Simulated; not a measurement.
# H4Hf4O6C2, PBE: a self-consistent calculation at fixed positions

Program: an electronic-structure code (development build), plane waves with its own PAW datasets. The cell is a known structure type with other elements put in, then strained and with its atoms displaced. It was generated, and needn't be a real material.

## Input

Lengths are in Å, energies in eV and positions fractional. Keys for the starting density, mixing and convergence are left out.

```yaml
crystal:
  lattice:
    - [8.410678, 0.063778, -0.028491]
    - [0.026879, 3.586498, -0.023693]
    - [-0.021339, -0.042106, 6.39954]
  atoms:
    - { symbol: H, position: [0.118925, 0.22359, 0.042028] }
    - { symbol: H, position: [0.376913, 0.774602, 0.54175] }
    - { symbol: H, position: [0.882776, 0.213505, 0.038109] }
    - { symbol: H, position: [0.619918, 0.774466, 0.540117] }
    - { symbol: Hf, position: [0.246605, 0.224512, 0.194991] }
    - { symbol: Hf, position: [0.24775, 0.775211, 0.698894] }
    - { symbol: Hf, position: [0.74771, 0.231521, 0.199863] }
    - { symbol: Hf, position: [0.747138, 0.781698, 0.700334] }
    - { symbol: O, position: [0.004683, 0.748861, 0.216016] }
    - { symbol: O, position: [0.503903, 0.253622, 0.71022] }
    - { symbol: O, position: [0.99995, 0.260506, 0.489651] }
    - { symbol: O, position: [0.499287, 0.724812, 0.985277] }
    - { symbol: O, position: [0.004567, 0.249712, 0.922299] }
    - { symbol: O, position: [0.499122, 0.74498, 0.419455] }
    - { symbol: C, position: [0.002712, 0.324618, 0.248895] }
    - { symbol: C, position: [0.506233, 0.666377, 0.744584] }
kpoints:
  mp_grid: { grid: [2, 5, 3], shift: [0.0, 0.5, 0.0] }
magnetization:
  spin_polarized: false
scf:
  occupations: { method: fermi_dirac }
  lower_state_search: "off"
hamiltonian:
  pseudopotentials: { kind: paw }
  xc: pbe
basis:
  ecutwfc: 420
```

## Result

- Free energy: -66828.9573 eV per cell, -4176.8098 eV per atom (its zero depends on the PAW datasets)
- Energy extrapolated to zero smearing: -66828.8243 eV per cell
- Valence electrons: 152
- k-points at the start of the run: 16
- Spin: not polarised

Electrons near each atom are the smooth valence density's integral over a sphere (radii in Å: H 0.66, Hf 1.40, O 0.95, C 1.06). The spheres may overlap, only waves up to 11 Å⁻¹ are summed, and the values aren't ionic charges.

| Atom | Electrons |
|---|---|
| H 1 | 0.98 |
| H 2 | 0.91 |
| H 3 | 0.86 |
| H 4 | 0.93 |
| Hf 5 | 24.15 |
| Hf 6 | 24.04 |
| Hf 7 | 24.00 |
| Hf 8 | 24.15 |
| O 9 | 5.60 |
| O 10 | 5.63 |
| O 11 | 5.53 |
| O 12 | 5.54 |
| O 13 | 5.55 |
| O 14 | 5.52 |
| C 15 | 4.22 |
| C 16 | 4.30 |

Long-wave Fourier components of the smooth valence density, as its integral over the cell times exp(-iG·r), in electrons:

| h k l | d, Å | Re | Im |
|---|---|---|---|
| 1 0 0 | 8.410 | 0.09 | -0.19 |
| 0 0 1 | 6.399 | 0.35 | 0.23 |
| 1 0 -1 | 5.109 | 4.21 | 13.1 |
| 1 0 1 | 5.076 | 3.68 | -14.3 |
| 2 0 0 | 4.205 | -45.2 | -3.87 |
| 0 1 0 | 3.586 | 8.90 | -0.32 |
| 2 0 -1 | 3.525 | -0.76 | -0.09 |
| 2 0 1 | 3.504 | -0.59 | -0.51 |
| 1 1 0 | 3.317 | 1.09 | -16.0 |
| 1 -1 0 | 3.281 | 0.56 | 15.8 |
| 0 0 2 | 3.200 | -54.0 | -40.0 |
| 0 1 -1 | 3.146 | 58.8 | -23.2 |
| 0 1 1 | 3.111 | -59.4 | -20.6 |
| 1 0 -2 | 2.997 | 0.97 | -0.99 |

This state isn't known to be the ground state.
